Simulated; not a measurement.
# GeLuAu, PBEsol: a self-consistent calculation at fixed positions

Program: an electronic-structure code (development build), plane waves with its own PAW datasets. The cell is a known structure type with other elements put in, then strained and with its atoms displaced. It was generated, and needn't be a real material.

## Input

Lengths are in Å, energies in eV and positions fractional. Keys for the starting density, mixing and convergence are left out.

```yaml
crystal:
  lattice:
    - [0.005242, 3.061054, 3.06404]
    - [3.072553, 0.005546, 3.063737]
    - [3.07438, 3.062578, 0.003718]
  atoms:
    - { symbol: Ge, position: [0.028456, 0.98986, 0.993883] }
    - { symbol: Lu, position: [0.503982, 0.489497, 0.521172] }
    - { symbol: Au, position: [0.218042, 0.261569, 0.250057] }
kpoints:
  mp_grid: { grid: [5, 5, 5], shift: [0.0, 0.5, 0.5] }
magnetization:
  spin_polarized: false
scf:
  occupations: { method: fermi_dirac }
  lower_state_search: "off"
hamiltonian:
  pseudopotentials: { kind: paw }
  xc: pbesol
basis:
  ecutwfc: 420
```

## Result

- Free energy: -31873.7771 eV per cell, -10624.5924 eV per atom (its zero depends on the PAW datasets)
- Energy extrapolated to zero smearing: -31873.7747 eV per cell
- Valence electrons: 58
- k-points at the start of the run: 63
- Spin: not polarised

Electrons near each atom are the smooth valence density's integral over a sphere (radii in Å: Ge 1.40, Lu 1.40, Au 1.40). The spheres may overlap, only waves up to 11 Å⁻¹ are summed, and the values aren't ionic charges.

| Atom | Electrons |
|---|---|
| Ge 1 | 13.13 |
| Lu 2 | 23.19 |
| Au 3 | 18.38 |

Long-wave Fourier components of the smooth valence density, as the integral over the cell of the density times exp(-iG·r), in electrons:

| h k l | d, Å | Re | Im |
|---|---|---|---|
| 1 1 1 | 3.543 | -9.88 | 14.1 |
| 0 0 1 | 3.538 | -8.04 | -10.4 |
| 1 0 0 | 3.535 | -5.71 | -14.4 |
| 0 1 0 | 3.535 | -9.16 | -13.8 |
| 0 1 1 | 3.071 | 15.3 | 0.70 |
| 1 1 0 | 3.062 | 15.3 | -1.93 |
| 1 0 1 | 3.059 | 15.2 | -6.48 |
| 1 1 2 | 2.170 | 28.9 | -2.30 |
| 1 2 1 | 2.170 | 29.3 | -0.01 |
| 1 0 -1 | 2.167 | 28.7 | 1.38 |
| 2 1 1 | 2.166 | 28.4 | -0.96 |
| 1 -1 0 | 2.165 | 28.6 | -0.93 |
| 0 1 -1 | 2.163 | 28.9 | 2.29 |
| 1 2 2 | 1.853 | -4.26 | -3.99 |

This state isn't known to be the ground state.
